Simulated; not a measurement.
# Ga2K2S4, a composed functional: a self-consistent calculation at fixed positions

Program: an electronic-structure code (development build), plane waves with its own PAW datasets. The cell is a known structure type with other elements put in, then strained and with its atoms displaced. It was generated, and needn't be a real material.

## Input

Lengths are in Å, energies in eV and positions fractional. Keys for the starting density, mixing and convergence are left out.

```yaml
crystal:
  lattice:
    - [3.818354, 6.102346, 0.002993]
    - [3.60445, -5.972292, 0.052604]
    - [2.264972, 0.06247, -5.422546]
  atoms:
    - { symbol: Ga, position: [0.996538, 0.005406, 0.74314] }
    - { symbol: Ga, position: [0.993529, 0.972037, 0.282636] }
    - { symbol: K, position: [0.36299, 0.649516, 0.767261] }
    - { symbol: K, position: [0.644232, 0.374395, 0.268197] }
    - { symbol: S, position: [0.300069, 0.085769, 0.90081] }
    - { symbol: S, position: [0.912713, 0.717993, 0.588653] }
    - { symbol: S, position: [0.713378, 0.924582, 0.109364] }
    - { symbol: S, position: [0.076462, 0.258881, 0.390839] }
kpoints:
  mp_grid: { grid: [2, 2, 2], shift: [0, 0, 0] }
magnetization:
  spin_polarized: false
scf:
  occupations: { method: gaussian, width: 0.0434 }
hamiltonian:
  pseudopotentials: { kind: paw }
  xc:
    exchange: pbe
    correlation: pbe
    exx: { coeff: 0.372, omega: 0.278 }
basis:
  ecutwfc: 420
```

## Result

The hybrid ran on the mesh above. Its free energy and density were then corrected to a 3×3×4 mesh, by adding the change that a PBE run showed between the two meshes.

- Free energy: -14264.6427 eV per cell, -1783.0803 eV per atom (its zero depends on the PAW datasets)
- Valence electrons: 68
- k-points at the start of the run: 8
- Spin: not polarised

Electrons near each atom are the smooth valence density's integral over a sphere (radii in Å: Ga 1.40, K 1.40, S 1.32). The spheres may overlap, only waves up to 11 Å⁻¹ are summed, and the values aren't ionic charges.

| Atom | Electrons |
|---|---|
| Ga 1 | 12.26 |
| Ga 2 | 12.71 |
| K 3 | 7.78 |
| K 4 | 7.78 |
| S 5 | 5.29 |
| S 6 | 5.60 |
| S 7 | 5.33 |
| S 8 | 5.57 |

Long-wave Fourier components of the smooth valence density, as the integral over the cell of the density times exp(-iG·r), in electrons:

| h k l | d, Å | Re | Im |
|---|---|---|---|
| 1 0 0 | 6.046 | 19.6 | 1.32 |
| 1 -1 0 | 6.034 | 26.5 | -1.22 |
| 0 1 0 | 5.896 | 20.8 | 1.93 |
| 0 0 1 | 5.439 | -2.95 | -0.52 |
| 1 0 1 | 4.960 | 2.30 | -2.49 |
| 0 1 1 | 4.846 | -5.74 | 0.78 |
| 1 -1 1 | 4.058 | -8.63 | 1.05 |
| 1 -1 -1 | 4.023 | 1.55 | 2.63 |
| 1 1 1 | 3.578 | -1.13 | 0.13 |
| 2 -1 0 | 3.517 | 27.8 | 0.48 |
| 1 0 -1 | 3.499 | -19.7 | -0.91 |
| 0 1 -1 | 3.480 | 11.6 | -0.31 |
| 1 1 0 | 3.434 | 21.9 | 0.74 |
| 1 -2 0 | 3.428 | 26.3 | -0.06 |

This state isn't known to be the ground state.
